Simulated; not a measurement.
# Cl4Zn4Mn2, PBE: a self-consistent calculation at fixed positions

Program: an electronic-structure code (development build), plane waves with its own PAW datasets. The cell is a known structure type with other elements put in, at an estimated volume. It was generated, and needn't be a real material.

## Input

Lengths are in Å, energies in eV and positions fractional. Keys for the starting density, mixing and convergence are left out.

```yaml
crystal:
  lattice:
    - [0.0, 0.0, 5.78761]
    - [6.342711, 0.0, 0.0]
    - [3.171355, 6.027106, -2.893805]
  atoms:
    - { symbol: Cl, position: [0.8948, 0.2984, 0.7896] }
    - { symbol: Cl, position: [0.1052, 0.7016, 0.2104] }
    - { symbol: Cl, position: [0.6052, 0.088, 0.2104] }
    - { symbol: Cl, position: [0.3948, 0.912, 0.7896] }
    - { symbol: Zn, position: [0.1451, 0.1845, 0.2902] }
    - { symbol: Zn, position: [0.8549, 0.8155, 0.7098] }
    - { symbol: Zn, position: [0.3549, 0.4747, 0.7098] }
    - { symbol: Zn, position: [0.6451, 0.5253, 0.2902] }
    - { symbol: Mn, position: [0.25, 0.0, 0.0] }
    - { symbol: Mn, position: [0.75, 0.0, 0.0] }
kpoints:
  mp_grid: { grid: [4, 3, 3], shift: [0.5, 0.0, 0.5] }
magnetization:
  spin_polarized: false
scf:
  occupations: { method: fermi_dirac }
  lower_state_search: "off"
hamiltonian:
  pseudopotentials: { kind: paw }
  xc: pbe
total_charge: 2
basis:
  ecutwfc: 420
```

## Result

- Free energy: -25401.8939 eV per cell, -2540.1894 eV per atom (its zero depends on the PAW datasets)
- Energy extrapolated to zero smearing: -25401.7225 eV per cell
- Valence electrons: 104
- k-points at the start of the run: 12
- Spin: not polarised

Electrons near each atom are the smooth valence density's integral over a sphere (radii in Å: Cl 1.28, Zn 1.40, Mn 1.40). The spheres may overlap, only waves up to 11 Å⁻¹ are summed, and the values aren't ionic charges.

| Atom | Electrons |
|---|---|
| Cl 1 | 6.20 |
| Cl 2 | 6.20 |
| Cl 3 | 6.20 |
| Cl 4 | 6.20 |
| Zn 5 | 10.66 |
| Zn 6 | 10.66 |
| Zn 7 | 10.66 |
| Zn 8 | 10.66 |
| Mn 9 | 14.53 |
| Mn 10 | 14.53 |

Long-wave Fourier components of the smooth valence density, as its integral over the cell times exp(-iG·r), in electrons:

| h k l | d, Å | Re | Im |
|---|---|---|---|
| 0 0 1 | 6.027 | 21.9 | 0.00 |
| 0 1 1 | 5.613 | 20.3 | 0.00 |
| 0 1 0 | 5.613 | 20.3 | 0.00 |
| 1 1 1 | 3.487 | -15.7 | 0.00 |
| 1 -1 0 | 3.487 | 15.7 | 0.00 |
| 1 -1 -2 | 3.487 | -15.7 | 0.00 |
| 1 1 -1 | 3.487 | 15.7 | 0.00 |
| 0 1 2 | 3.394 | 35.5 | 0.00 |
| 0 1 -1 | 3.394 | 35.5 | 0.00 |
| 0 2 1 | 3.171 | -8.47 | 0.00 |
| 0 0 2 | 3.014 | -20.8 | 0.00 |
| 2 0 -1 | 2.894 | 25.8 | 0.00 |
| 0 2 2 | 2.807 | 21.8 | 0.00 |
| 0 2 0 | 2.807 | 21.8 | 0.00 |

This state isn't known to be the ground state.
